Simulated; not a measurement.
# Br10Mo4Hg2, PBE: a self-consistent calculation at fixed positions

Program: an electronic-structure code (development build), plane waves with its own PAW datasets. The cell is a known structure type with other elements put in, then strained and with its atoms displaced. It was generated, and needn't be a real material.

## Input

Lengths are in Å, energies in eV and positions fractional. Keys for the starting density, mixing and convergence are left out.

```yaml
crystal:
  lattice:
    - [-0.011924, 6.556205, -0.010151]
    - [7.774504, -3.292216, -0.006179]
    - [0.781154, 0.010026, -7.411242]
  atoms:
    - { symbol: Br, position: [0.490658, 0.180429, 0.555683] }
    - { symbol: Br, position: [0.284623, 0.841347, 0.901764] }
    - { symbol: Br, position: [0.51363, 0.817797, 0.425769] }
    - { symbol: Br, position: [0.672051, 0.176825, 0.101724] }
    - { symbol: Mo, position: [0.311659, 0.219569, 0.937699] }
    - { symbol: Mo, position: [0.187775, 0.82648, 0.585243] }
    - { symbol: Mo, position: [0.640977, 0.760583, 0.050372] }
    - { symbol: Mo, position: [0.858024, 0.180238, 0.402885] }
    - { symbol: Hg, position: [0.505246, 0.500903, 0.527718] }
    - { symbol: Hg, position: [0.968611, 0.446739, 0.98362] }
    - { symbol: Br, position: [0.134085, 0.419612, 0.699205] }
    - { symbol: Br, position: [0.677224, 0.565018, 0.808962] }
    - { symbol: Br, position: [0.860614, 0.572463, 0.342507] }
    - { symbol: Br, position: [0.271046, 0.428154, 0.215216] }
    - { symbol: Br, position: [0.039614, 0.994964, 0.256298] }
    - { symbol: Br, position: [0.919193, 0.974204, 0.730576] }
kpoints:
  mp_grid: { grid: [3, 3, 3], shift: [0.0, 0.5, 0.5] }
magnetization:
  spin_polarized: false
scf:
  occupations: { method: gaussian, width: 0.1727 }
  lower_state_search: "off"
hamiltonian:
  pseudopotentials: { kind: paw }
  xc: pbe
basis:
  ecutwfc: 420
```

## Result

- Free energy: -75271.4213 eV per cell, -4704.4638 eV per atom (its zero depends on the PAW datasets)
- Energy extrapolated to zero smearing: -75271.2517 eV per cell
- Valence electrons: 166
- k-points at the start of the run: 14
- Spin: not polarised

Electrons near each atom are the smooth valence density's integral over a sphere (radii in Å: Br 1.40, Mo 1.40, Hg 1.40). The spheres may overlap, only waves up to 11 Å⁻¹ are summed, and the values aren't ionic charges.

| Atom | Electrons |
|---|---|
| Br 1 | 6.14 |
| Br 2 | 6.13 |
| Br 3 | 6.19 |
| Br 4 | 6.24 |
| Mo 5 | 12.20 |
| Mo 6 | 12.45 |
| Mo 7 | 12.22 |
| Mo 8 | 12.37 |
| Hg 9 | 18.87 |
| Hg 10 | 18.78 |
| Br 11 | 6.24 |
| Br 12 | 6.28 |
| Br 13 | 6.11 |
| Br 14 | 6.11 |
| Br 15 | 6.07 |
| Br 16 | 6.05 |

Long-wave Fourier components of the smooth valence density, as its integral over the cell times exp(-iG·r), in electrons:

| h k l | d, Å | Re | Im |
|---|---|---|---|
| 0 1 0 | 7.724 | -20.0 | -5.61 |
| 0 0 1 | 7.410 | -1.34 | 4.75 |
| 1 -1 0 | 6.044 | 6.48 | 4.46 |
| 1 0 0 | 6.027 | -0.93 | 1.05 |
| 0 1 1 | 5.656 | -9.48 | -10.2 |
| 0 1 -1 | 5.084 | 0.39 | -1.33 |
| 1 0 1 | 4.780 | 30.3 | -0.67 |
| 1 -1 -1 | 4.775 | -22.8 | 0.40 |
| 1 -1 1 | 4.597 | 4.99 | 4.98 |
| 1 0 -1 | 4.577 | -1.01 | 4.39 |
| 1 -2 0 | 4.058 | -7.84 | -7.01 |
| 1 1 0 | 4.042 | 3.64 | -13.6 |
| 0 2 0 | 3.862 | 4.94 | 9.54 |
| 0 0 2 | 3.705 | 38.4 | 1.87 |

This state isn't known to be the ground state.
